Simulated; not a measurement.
# NaF6Sb, Hartree-Fock: a self-consistent calculation at fixed positions

Program: an electronic-structure code (development build), plane waves with its own PAW datasets. The cell is a known structure type with other elements put in, then strained and with its atoms displaced. It was generated, and needn't be a real material.

## Input

Lengths are in Å, energies in eV and positions fractional. Keys for the starting density, mixing and convergence are left out.

```yaml
crystal:
  lattice:
    - [0.000205, 4.037532, 4.198462]
    - [4.070935, 0.079781, 4.118886]
    - [4.103009, 3.99003, 0.047707]
  atoms:
    - { symbol: Na, position: [0.498511, 0.489543, 0.4973] }
    - { symbol: F, position: [0.773879, 0.200443, 0.215414] }
    - { symbol: F, position: [0.201744, 0.799048, 0.217699] }
    - { symbol: F, position: [0.231047, 0.759236, 0.818557] }
    - { symbol: F, position: [0.791565, 0.196902, 0.793804] }
    - { symbol: F, position: [0.225207, 0.197225, 0.793909] }
    - { symbol: F, position: [0.841714, 0.748974, 0.202139] }
    - { symbol: Sb, position: [0.995207, 0.968131, 0.026358] }
kpoints:
  mp_grid: { grid: [2, 2, 2], shift: [0, 0, 0] }
magnetization:
  spin_polarized: false
scf:
  occupations: { method: fermi_dirac }
hamiltonian:
  pseudopotentials: { kind: paw }
  xc: hf
basis:
  ecutwfc: 420
```

## Result

The hybrid ran on the mesh above. Its free energy and density were then corrected to a 4×4×4 mesh, by adding the change that a PBE run showed between the two meshes.

- Free energy: -12697.5903 eV per cell, -1587.1988 eV per atom (its zero depends on the PAW datasets)
- Valence electrons: 66
- k-points at the start of the run: 8
- Spin: not polarised

Electrons near each atom are the smooth valence density's integral over a sphere (radii in Å: Na 1.40, F 0.96, Sb 1.40). The spheres may overlap, only waves up to 11 Å⁻¹ are summed, and the values aren't ionic charges.

| Atom | Electrons |
|---|---|
| Na 1 | 8.22 |
| F 2 | 7.00 |
| F 3 | 7.14 |
| F 4 | 7.02 |
| F 5 | 6.99 |
| F 6 | 6.90 |
| F 7 | 7.20 |
| Sb 8 | 18.11 |

Long-wave Fourier components of the smooth valence density, as its integral over the cell times exp(-iG·r), in electrons:

| h k l | d, Å | Re | Im |
|---|---|---|---|
| 1 1 1 | 4.742 | 14.0 | -0.13 |
| 1 0 0 | 4.740 | 13.4 | -0.76 |
| 0 0 1 | 4.667 | 14.2 | -2.31 |
| 0 1 0 | 4.618 | 11.7 | 2.27 |
| 1 1 0 | 4.133 | 31.7 | 5.19 |
| 0 1 1 | 4.087 | 31.5 | 2.71 |
| 1 0 1 | 3.972 | 31.0 | -4.98 |
| 1 0 -1 | 2.918 | 7.53 | 3.28 |
| 2 1 1 | 2.910 | 7.12 | 3.33 |
| 1 2 1 | 2.894 | 6.29 | 0.74 |
| 1 1 2 | 2.860 | 7.55 | 0.93 |
| 1 -1 0 | 2.837 | 5.43 | -4.33 |
| 0 1 -1 | 2.820 | 5.87 | 3.81 |
| 2 1 0 | 2.506 | -3.16 | 3.59 |

This state isn't known to be the ground state.
